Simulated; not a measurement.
# SbMn2Na3O6, RPBE: a self-consistent calculation at fixed positions

Program: an electronic-structure code (development build), plane waves with its own PAW datasets. The cell is strained, with displaced atoms. It was generated, and needn't be a real material.

## Input

Lengths are in Å, energies in eV and positions fractional. Keys for the starting density, mixing and convergence are left out.

```yaml
crystal:
  lattice:
    - [2.738429, 4.709251, -0.087213]
    - [2.796148, -4.742661, 0.018349]
    - [1.940775, 0.0488, -5.74225]
  atoms:
    - { symbol: Sb, position: [0.995274, 0.995217, 0.003517] }
    - { symbol: Mn, position: [0.659186, 0.329387, 0.996747] }
    - { symbol: Mn, position: [0.343731, 0.675386, 0.999868] }
    - { symbol: Na, position: [0.507986, 0.505576, 0.498506] }
    - { symbol: Na, position: [0.830671, 0.166543, 0.497704] }
    - { symbol: Na, position: [0.160426, 0.820153, 0.508621] }
    - { symbol: O, position: [0.631253, 0.943816, 0.210011] }
    - { symbol: O, position: [0.058212, 0.370612, 0.791592] }
    - { symbol: O, position: [0.369904, 0.053222, 0.791417] }
    - { symbol: O, position: [0.948184, 0.637033, 0.206642] }
    - { symbol: O, position: [0.763781, 0.75464, 0.80605] }
    - { symbol: O, position: [0.240801, 0.232882, 0.199047] }
kpoints:
  mp_grid: { grid: [4, 4, 3], shift: [0.5, 0.0, 0.0] }
magnetization:
  spin_polarized: false
scf:
  occupations: { method: cold, width: 0.248 }
  lower_state_search: "off"
hamiltonian:
  pseudopotentials: { kind: paw }
  xc: rpbe
basis:
  ecutwfc: 420
```

## Result

- Free energy: -22181.5304 eV per cell, -1848.4609 eV per atom (its zero depends on the PAW datasets)
- Energy extrapolated to zero smearing: -22181.5172 eV per cell
- Valence electrons: 108
- k-points at the start of the run: 24
- Spin: not polarised

Electrons near each atom are the smooth valence density's integral over a sphere (radii in Å: Sb 1.40, Mn 1.40, Na 1.40, O 0.95). The spheres may overlap, only waves up to 11 Å⁻¹ are summed, and the values aren't ionic charges.

| Atom | Electrons |
|---|---|
| Sb 1 | 13.70 |
| Mn 2 | 14.27 |
| Mn 3 | 14.25 |
| Na 4 | 8.32 |
| Na 5 | 8.34 |
| Na 6 | 8.36 |
| O 7 | 5.67 |
| O 8 | 5.63 |
| O 9 | 5.65 |
| O 10 | 5.66 |
| O 11 | 5.67 |
| O 12 | 5.65 |

Long-wave Fourier components of the smooth valence density, as its integral over the cell times exp(-iG·r), in electrons:

| h k l | d, Å | Re | Im |
|---|---|---|---|
| 0 0 1 | 5.717 | 24.5 | 0.20 |
| 1 -1 0 | 4.725 | 1.24 | -0.62 |
| 0 1 0 | 4.606 | 2.81 | 1.37 |
| 1 0 0 | 4.534 | 1.34 | 0.85 |
| 1 0 1 | 4.219 | -0.35 | -0.14 |
| 0 1 1 | 4.215 | 1.79 | -0.52 |
| 1 -1 1 | 3.682 | 1.11 | -1.10 |
| 1 -1 -1 | 3.603 | -0.10 | 0.45 |
| 0 1 -1 | 3.175 | -0.33 | 0.80 |
| 1 0 -1 | 3.126 | -2.96 | -0.02 |
| 0 0 2 | 2.858 | 25.8 | -0.13 |
| 1 0 2 | 2.829 | -6.76 | 0.07 |
| 0 1 2 | 2.810 | -3.56 | -0.20 |
| 1 1 1 | 2.744 | 8.28 | -0.21 |

This state isn't known to be the ground state.
